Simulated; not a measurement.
# Yb4N4, a composed functional +U: a self-consistent calculation at fixed positions

Program: an electronic-structure code (development build), plane waves with its own PAW datasets. The cell is strained, with displaced atoms. It was generated, and needn't be a real material.

## Input

Lengths are in Å, energies in eV and positions fractional. Keys for the starting density, mixing and convergence are left out.

```yaml
crystal:
  lattice:
    - [0.016306, 0.042624, 4.936801]
    - [4.924371, -0.091736, 0.016306]
    - [2.378602, 4.808352, 2.519178]
  atoms:
    - { symbol: Yb, position: [0.987949, 0.905399, 0.049301] }
    - { symbol: Yb, position: [0.502397, 0.517434, 0.020835] }
    - { symbol: Yb, position: [0.695248, 0.161392, 0.580653] }
    - { symbol: Yb, position: [0.310103, 0.754714, 0.511485] }
    - { symbol: "N", position: [0.248522, 0.272782, 0.493391] }
    - { symbol: "N", position: [0.804165, 0.788276, 0.483466] }
    - { symbol: "N", position: [0.516971, 0.046695, 0.979334] }
    - { symbol: "N", position: [0.078768, 0.477757, 0.991849] }
kpoints:
  mp_grid: { grid: [4, 4, 4], shift: [0.5, 0.5, 0.0] }
magnetization:
  spin_polarized: false
scf:
  occupations: { method: fermi_dirac }
hamiltonian:
  pseudopotentials: { kind: paw }
  xc: { exchange: r2scan, correlation: pbe }
  hubbard:
    projectors: all-electron-ortho-atomic
    sites: [{ species: Yb, l: f, u_eff: 5.59 }]
basis:
  ecutwfc: 500
```

## Result

- Free energy: -56756.5701 eV per cell, -7094.5713 eV per atom (its zero depends on the PAW datasets)
- Energy extrapolated to zero smearing: -56756.4014 eV per cell
- Valence electrons: 116
- k-points at the start of the run: 32
- Spin: not polarised

Electrons near each atom are the smooth valence density's integral over a sphere (radii in Å: Yb 1.40, N 1.02). The spheres may overlap, only waves up to 11 Å⁻¹ are summed, and the values aren't ionic charges.

| Atom | Electrons |
|---|---|
| Yb 1 | 22.32 |
| Yb 2 | 22.30 |
| Yb 3 | 22.56 |
| Yb 4 | 22.21 |
| N 5 | 4.72 |
| N 6 | 4.88 |
| N 7 | 4.91 |
| N 8 | 4.76 |

Eigenvalues of the Hubbard occupation matrices (for one spin):

- Yb 1 4f: 0.90 0.96 0.97 0.98 0.99 0.99 1.00
- Yb 2 4f: 0.90 0.94 0.97 0.99 0.99 0.99 1.00
- Yb 3 4f: 0.79 0.98 0.99 0.99 0.99 0.99 1.00
- Yb 4 4f: 0.89 0.96 0.97 0.99 0.99 0.99 1.00

Long-wave Fourier components of the smooth valence density, as its integral over the cell times exp(-iG·r), in electrons:

| h k l | d, Å | Re | Im |
|---|---|---|---|
| 0 0 1 | 4.830 | 1.44 | 2.64 |
| 0 1 0 | 4.454 | 8.05 | 14.2 |
| 1 0 1 | 4.427 | 3.34 | -5.30 |
| 1 0 0 | 4.364 | -12.9 | 0.15 |
| 0 1 1 | 4.320 | -3.31 | 8.65 |
| 1 1 1 | 3.498 | 1.58 | 3.22 |
| 1 -1 0 | 3.473 | -0.19 | 4.50 |
| 1 -1 1 | 2.873 | 40.8 | -29.4 |
| 1 1 0 | 2.852 | 40.6 | 18.9 |
| 1 1 2 | 2.814 | 46.8 | -12.6 |
| 1 -1 -1 | 2.769 | 48.5 | 2.71 |
| 0 1 -1 | 2.742 | -19.6 | 2.45 |
| 1 0 2 | 2.719 | 0.68 | -6.78 |
| 1 0 -1 | 2.675 | 13.5 | 7.92 |

This state isn't known to be the ground state.
